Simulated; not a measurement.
# Tb2Ru2As2N2, r2SCAN +U: a self-consistent calculation at fixed positions

Program: an electronic-structure code (development build), plane waves with its own PAW datasets. The cell is a known structure type with other elements put in, at an estimated volume. It was generated, and needn't be a real material.

## Input

Lengths are in Å, energies in eV and positions fractional. Keys for the starting density, mixing and convergence are left out.

```yaml
crystal:
  lattice:
    - [4.087455, 0.0, 0.0]
    - [0.0, 4.087455, 0.0]
    - [0.0, 0.0, 8.195441]
  atoms:
    - { symbol: Tb, position: [0.25, 0.25, 0.13338] }
    - { symbol: Tb, position: [0.75, 0.75, 0.86662] }
    - { symbol: Ru, position: [0.75, 0.25, 0.5] }
    - { symbol: Ru, position: [0.25, 0.75, 0.5] }
    - { symbol: As, position: [0.25, 0.25, 0.6664] }
    - { symbol: As, position: [0.75, 0.75, 0.3336] }
    - { symbol: "N", position: [0.75, 0.25, 0.0] }
    - { symbol: "N", position: [0.25, 0.75, 0.0] }
kpoints:
  mp_grid: { grid: [5, 5, 3], shift: [0.0, 0.0, 0.5] }
magnetization:
  spin_polarized: false
scf:
  occupations: { method: cold, width: 0.1169 }
hamiltonian:
  pseudopotentials: { kind: paw }
  xc: r2scan
  hubbard:
    projectors: all-electron-ortho-atomic
    sites: [{ species: Tb, l: f, u_eff: 7.27 }]
basis:
  ecutwfc: 500
```

## Result

- Free energy: -42187.5124 eV per cell, -5273.4391 eV per atom (its zero depends on the PAW datasets)
- Energy extrapolated to zero smearing: -42187.5087 eV per cell
- Valence electrons: 110
- k-points at the start of the run: 38 (the crystal's symmetry wasn't imposed)
- Spin: not polarised

Electrons near each atom are the smooth valence density's integral over a sphere (radii in Å: Tb 1.40, Ru 1.40, As 1.40, N 1.02). The spheres may overlap, only waves up to 11 Å⁻¹ are summed, and the values aren't ionic charges.

| Atom | Electrons |
|---|---|
| Tb 1 | 16.85 |
| Tb 2 | 16.85 |
| Ru 3 | 15.33 |
| Ru 4 | 15.33 |
| As 5 | 14.41 |
| As 6 | 14.41 |
| N 7 | 4.80 |
| N 8 | 4.80 |

Eigenvalues of the Hubbard occupation matrices (for one spin):

- Tb 1 4f: 0.01 0.01 0.01 1.00 1.00 1.00 1.00
- Tb 2 4f: 0.01 0.01 0.01 1.00 1.00 1.00 1.00

Long-wave Fourier components of the smooth valence density, as its integral over the cell times exp(-iG·r), in electrons:

| h k l | d, Å | Re | Im |
|---|---|---|---|
| 0 0 1 | 8.195 | -10.8 | 0.00 |
| 0 0 2 | 4.098 | 18.0 | 0.00 |
| 0 1 1 | 3.658 | -0.05 | 0.00 |
| 0 1 -1 | 3.658 | 0.05 | 0.00 |
| 1 0 1 | 3.658 | -0.04 | 0.00 |
| 1 0 -1 | 3.658 | 0.04 | 0.00 |
| 0 1 2 | 2.894 | -39.3 | 0.00 |
| 0 1 -2 | 2.894 | 39.3 | 0.00 |
| 1 0 2 | 2.894 | -39.3 | 0.00 |
| 1 0 -2 | 2.894 | 39.3 | 0.00 |
| 1 1 0 | 2.890 | -16.4 | 0.00 |
| 1 -1 0 | 2.890 | 16.4 | 0.00 |
| 0 0 3 | 2.732 | -9.69 | 0.00 |
| 1 1 1 | 2.726 | -16.0 | 0.00 |

This state isn't known to be the ground state.
